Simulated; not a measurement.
# Ru2Sb4, PBEsol: a self-consistent calculation at fixed positions

Program: an electronic-structure code (development build), plane waves with its own PAW datasets. The cell is a known structure type with other elements put in, at an estimated volume. It was generated, and needn't be a real material.

## Input

Lengths are in Å, energies in eV and positions fractional. Keys for the starting density, mixing and convergence are left out.

```yaml
crystal:
  lattice:
    - [5.929627, 0.0, 0.0]
    - [0.0, 6.754961, 0.0]
    - [0.0, 0.0, 3.242893]
  atoms:
    - { symbol: Ru, position: [0.0, 0.0, 0.0] }
    - { symbol: Ru, position: [0.5, 0.5, 0.5] }
    - { symbol: Sb, position: [0.17, 0.3666, 0.0] }
    - { symbol: Sb, position: [0.83, 0.6334, 0.0] }
    - { symbol: Sb, position: [0.67, 0.1334, 0.5] }
    - { symbol: Sb, position: [0.33, 0.8666, 0.5] }
kpoints:
  mp_grid: { grid: [3, 3, 6], shift: [0.5, 0.0, 0.0] }
magnetization:
  spin_polarized: false
scf:
  occupations: { method: fermi_dirac }
  lower_state_search: "off"
hamiltonian:
  pseudopotentials: { kind: paw }
  xc: pbesol
basis:
  ecutwfc: 420
```

## Result

- Free energy: -37266.5318 eV per cell, -6211.0886 eV per atom (its zero depends on the PAW datasets)
- Energy extrapolated to zero smearing: -37266.5206 eV per cell
- Valence electrons: 92
- k-points at the start of the run: 16
- Spin: not polarised

Electrons near each atom are the smooth valence density's integral over a sphere (radii in Å: Ru 1.40, Sb 1.40). The spheres may overlap, only waves up to 11 Å⁻¹ are summed, and the values aren't ionic charges.

| Atom | Electrons |
|---|---|
| Ru 1 | 15.20 |
| Ru 2 | 15.20 |
| Sb 3 | 13.23 |
| Sb 4 | 13.23 |
| Sb 5 | 13.23 |
| Sb 6 | 13.23 |

Long-wave Fourier components of the smooth valence density, as its integral over the cell times exp(-iG·r), in electrons:

| h k l | d, Å | Re | Im |
|---|---|---|---|
| 1 1 0 | 4.456 | 10.5 | 0.00 |
| 1 -1 0 | 4.456 | 10.5 | 0.00 |
| 0 2 0 | 3.377 | 17.2 | 0.00 |
| 2 0 0 | 2.965 | 0.27 | 0.00 |
| 1 2 0 | 2.935 | 30.1 | 0.00 |
| 1 -2 0 | 2.935 | -30.1 | 0.00 |
| 0 1 1 | 2.924 | -4.34 | 0.00 |
| 0 1 -1 | 2.924 | -4.34 | 0.00 |
| 1 0 1 | 2.845 | 34.9 | 0.00 |
| 1 0 -1 | 2.845 | 34.9 | 0.00 |
| 2 1 0 | 2.715 | -20.4 | 0.00 |
| 2 -1 0 | 2.715 | 20.4 | 0.00 |
| 1 1 1 | 2.622 | -20.5 | 0.00 |
| 1 1 -1 | 2.622 | -20.5 | 0.00 |

This state isn't known to be the ground state.
